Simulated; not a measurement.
# I6Tl2Se, a composed functional: a self-consistent calculation at fixed positions

Program: an electronic-structure code (development build), plane waves with its own PAW datasets. The cell is a known structure type with other elements put in, then strained and with its atoms displaced. It was generated, and needn't be a real material.

## Input

Lengths are in Å, energies in eV and positions fractional. Keys for the starting density, mixing and convergence are left out.

```yaml
crystal:
  lattice:
    - [-0.039969, 5.855646, 5.761287]
    - [5.816533, -0.117917, 5.839235]
    - [5.515344, 5.632405, 0.183272]
  atoms:
    - { symbol: I, position: [0.732323, 0.261393, 0.278335] }
    - { symbol: I, position: [0.277576, 0.74593, 0.259553] }
    - { symbol: I, position: [0.234783, 0.760894, 0.754681] }
    - { symbol: I, position: [0.741396, 0.243436, 0.762818] }
    - { symbol: I, position: [0.256584, 0.268233, 0.744915] }
    - { symbol: I, position: [0.732472, 0.75074, 0.276342] }
    - { symbol: Tl, position: [0.21635, 0.254828, 0.285458] }
    - { symbol: Tl, position: [0.726539, 0.744012, 0.78377] }
    - { symbol: Se, position: [0.003198, 0.036409, 0.959112] }
kpoints:
  mp_grid: { grid: [3, 3, 3], shift: [0.5, 0.0, 0.5] }
magnetization:
  spin_polarized: false
scf:
  occupations: { method: fermi_dirac, width: 0.0163 }
  lower_state_search: "off"
hamiltonian:
  pseudopotentials: { kind: paw }
  xc:
    exchange: { pbe: { weight: 1.0, kappa: 1.236, mu: 0.1544 } }
    correlation: lda
basis:
  ecutwfc: 420
```

## Result

- Free energy: -73444.9613 eV per cell, -8160.5513 eV per atom (its zero depends on the PAW datasets)
- Energy extrapolated to zero smearing: -73444.9613 eV per cell
- Valence electrons: 144
- k-points at the start of the run: 14
- Spin: not polarised

Electrons near each atom are the smooth valence density's integral over a sphere (radii in Å: I 1.40, Tl 1.40, Se 1.40). The spheres may overlap, only waves up to 11 Å⁻¹ are summed, and the values aren't ionic charges.

| Atom | Electrons |
|---|---|
| I 1 | 15.06 |
| I 2 | 15.06 |
| I 3 | 15.05 |
| I 4 | 15.06 |
| I 5 | 15.05 |
| I 6 | 15.07 |
| Tl 7 | 11.08 |
| Tl 8 | 11.09 |
| Se 9 | 14.66 |

Long-wave Fourier components of the smooth valence density, as its integral over the cell times exp(-iG·r), in electrons:

| h k l | d, Å | Re | Im |
|---|---|---|---|
| 0 1 0 | 6.809 | 12.0 | -3.00 |
| 1 0 0 | 6.682 | 9.26 | -0.01 |
| 1 1 1 | 6.625 | 8.30 | 0.53 |
| 0 0 1 | 6.345 | 8.92 | 3.73 |
| 1 0 1 | 5.794 | 21.9 | 6.90 |
| 1 1 0 | 5.703 | 21.8 | -6.36 |
| 0 1 1 | 5.674 | 22.6 | 5.13 |
| 1 -1 0 | 4.181 | 4.99 | 6.12 |
| 1 2 1 | 4.120 | 5.14 | 2.45 |
| 2 1 1 | 4.107 | 5.84 | 8.54 |
| 0 1 -1 | 4.024 | 3.46 | -3.91 |
| 1 1 2 | 3.938 | 4.63 | 3.36 |
| 1 0 -1 | 3.932 | 3.96 | -3.99 |
| 2 0 1 | 3.546 | 15.7 | 1.65 |

This state isn't known to be the ground state.
